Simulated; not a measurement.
# Cr2C6, PBE +U: a self-consistent calculation at fixed positions

Program: an electronic-structure code (development build), plane waves with its own PAW datasets. The cell is a known structure type with other elements put in, then strained and with its atoms displaced. It was generated, and needn't be a real material.

## Input

Lengths are in Å, energies in eV and positions fractional. Keys for the starting density, mixing and convergence are left out.

```yaml
crystal:
  lattice:
    - [4.409141, -0.007883, 0.002161]
    - [-2.211398, 3.812505, 0.004921]
    - [-2.204846, 1.279878, 4.089523]
  atoms:
    - { symbol: Cr, position: [0.012117, 0.000771, 0.99928] }
    - { symbol: Cr, position: [0.501357, 0.500904, 0.500323] }
    - { symbol: C, position: [0.116347, 0.256512, 0.248078] }
    - { symbol: C, position: [0.745585, 0.604783, 0.244193] }
    - { symbol: C, position: [0.38146, 0.891818, 0.250768] }
    - { symbol: C, position: [0.896482, 0.7578, 0.745869] }
    - { symbol: C, position: [0.244936, 0.381797, 0.754558] }
    - { symbol: C, position: [0.611699, 0.113213, 0.749646] }
kpoints:
  mp_grid: { grid: [5, 5, 5], shift: [0.0, 0.0, 0.0] }
magnetization:
  spin_polarized: false
scf:
  occupations: { method: fermi_dirac, width: 0.0776 }
  lower_state_search: "off"
hamiltonian:
  pseudopotentials: { kind: paw }
  xc: pbe
  hubbard:
    projectors: all-electron-ortho-atomic
    sites: [{ species: Cr, l: d, u_eff: 3.7 }]
basis:
  ecutwfc: 420
```

## Result

- Free energy: -8227.3435 eV per cell, -1028.4179 eV per atom (its zero depends on the PAW datasets)
- Energy extrapolated to zero smearing: -8227.2959 eV per cell
- Valence electrons: 52
- k-points at the start of the run: 63
- Spin: not polarised

Electrons near each atom are the smooth valence density's integral over a sphere (radii in Å: Cr 1.40, C 1.06). The spheres may overlap, only waves up to 11 Å⁻¹ are summed, and the values aren't ionic charges.

| Atom | Electrons |
|---|---|
| Cr 1 | 17.03 |
| Cr 2 | 16.79 |
| C 3 | 3.82 |
| C 4 | 3.78 |
| C 5 | 3.93 |
| C 6 | 3.85 |
| C 7 | 3.92 |
| C 8 | 3.78 |

Eigenvalues of the Hubbard occupation matrices (for one spin):

- Cr 1 3d: 0.47 0.48 0.50 0.59 0.60
- Cr 2 3d: 0.47 0.48 0.50 0.59 0.59

Long-wave Fourier components of the smooth valence density, as its integral over the cell times exp(-iG·r), in electrons:

| h k l | d, Å | Re | Im |
|---|---|---|---|
| 0 0 1 | 4.089 | 0.13 | 0.07 |
| 1 -1 -1 | 3.650 | 0.22 | -0.82 |
| 1 0 0 | 3.641 | 0.10 | -0.99 |
| 0 1 0 | 3.634 | 0.05 | -0.23 |
| 1 -1 0 | 3.243 | 21.3 | -0.95 |
| 0 1 1 | 3.240 | 21.2 | 0.11 |
| 1 0 -1 | 3.233 | 21.4 | -1.12 |
| 1 -1 -2 | 2.393 | 15.2 | -0.43 |
| 1 0 1 | 2.392 | 14.9 | -0.54 |
| 0 1 -1 | 2.385 | 14.8 | -0.34 |
| 2 -1 -1 | 2.205 | 10.4 | -1.34 |
| 1 -2 -1 | 2.204 | 10.5 | -0.63 |
| 1 1 0 | 2.197 | 10.6 | -0.69 |
| 0 1 2 | 2.065 | 0.13 | 0.20 |

This state isn't known to be the ground state.
